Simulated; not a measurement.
# Fe2Cl3, BLYP: a self-consistent calculation at fixed positions

Program: an electronic-structure code (development build), plane waves with its own PAW datasets. The cell is a crystal's, with a point defect. It was generated, and needn't be a real material.

## Input

Lengths are in Å, energies in eV and positions fractional. Keys for the starting density, mixing and convergence are left out.

```yaml
crystal:
  lattice:
    - [5.242474, 2.889036, -0.050055]
    - [-1.790442, 2.963428, -0.064623]
    - [0.033152, -2.076096, 5.609892]
  atoms:
    - { symbol: Fe, position: [0.974633, 0.996265, 0.966974] }
    - { symbol: Fe, position: [0.494751, 0.526163, 0.003819] }
    - { symbol: Cl, position: [0.291394, 0.899874, 0.770647] }
    - { symbol: Cl, position: [0.844546, 0.340138, 0.746279] }
    - { symbol: Cl, position: [0.707586, 0.219411, 0.258742] }
kpoints:
  mp_grid: { grid: [3, 6, 3], shift: [0.5, 0.0, 0.5] }
magnetization:
  spin_polarized: false
scf:
  occupations: { method: fermi_dirac }
  lower_state_search: "off"
hamiltonian:
  pseudopotentials: { kind: paw }
  xc: blyp
basis:
  ecutwfc: 420
```

## Result

- Free energy: -12229.7143 eV per cell, -2445.9429 eV per atom (its zero depends on the PAW datasets)
- Energy extrapolated to zero smearing: -12229.5789 eV per cell
- Valence electrons: 53
- k-points at the start of the run: 28
- Spin: not polarised

Electrons near each atom are the smooth valence density's integral over a sphere (radii in Å: Fe 1.40, Cl 1.28). The spheres may overlap, only waves up to 11 Å⁻¹ are summed, and the values aren't ionic charges.

| Atom | Electrons |
|---|---|
| Fe 1 | 15.64 |
| Fe 2 | 15.35 |
| Cl 3 | 6.25 |
| Cl 4 | 6.36 |
| Cl 5 | 6.22 |

Long-wave Fourier components of the smooth valence density, as its integral over the cell times exp(-iG·r), in electrons:

| h k l | d, Å | Re | Im |
|---|---|---|---|
| 1 0 0 | 5.869 | 0.03 | 6.64 |
| 0 0 1 | 5.566 | 28.5 | 8.28 |
| 1 0 -1 | 4.495 | -5.75 | -5.36 |
| 1 0 1 | 3.697 | 3.82 | 6.13 |
| 0 1 -1 | 3.338 | 3.20 | -0.28 |
| 0 1 0 | 3.267 | 1.94 | -2.61 |
| 1 -1 0 | 2.985 | 12.9 | 1.43 |
| 2 0 0 | 2.934 | 14.9 | 7.45 |
| 1 1 -1 | 2.918 | 14.8 | -1.45 |
| 1 -1 1 | 2.885 | 23.1 | 2.94 |
| 2 0 -1 | 2.831 | 27.9 | 3.63 |
| 0 0 2 | 2.783 | 11.8 | 5.05 |
| 1 1 0 | 2.740 | 26.4 | -3.66 |
| 1 0 -2 | 2.727 | -1.03 | -5.98 |

This state isn't known to be the ground state.
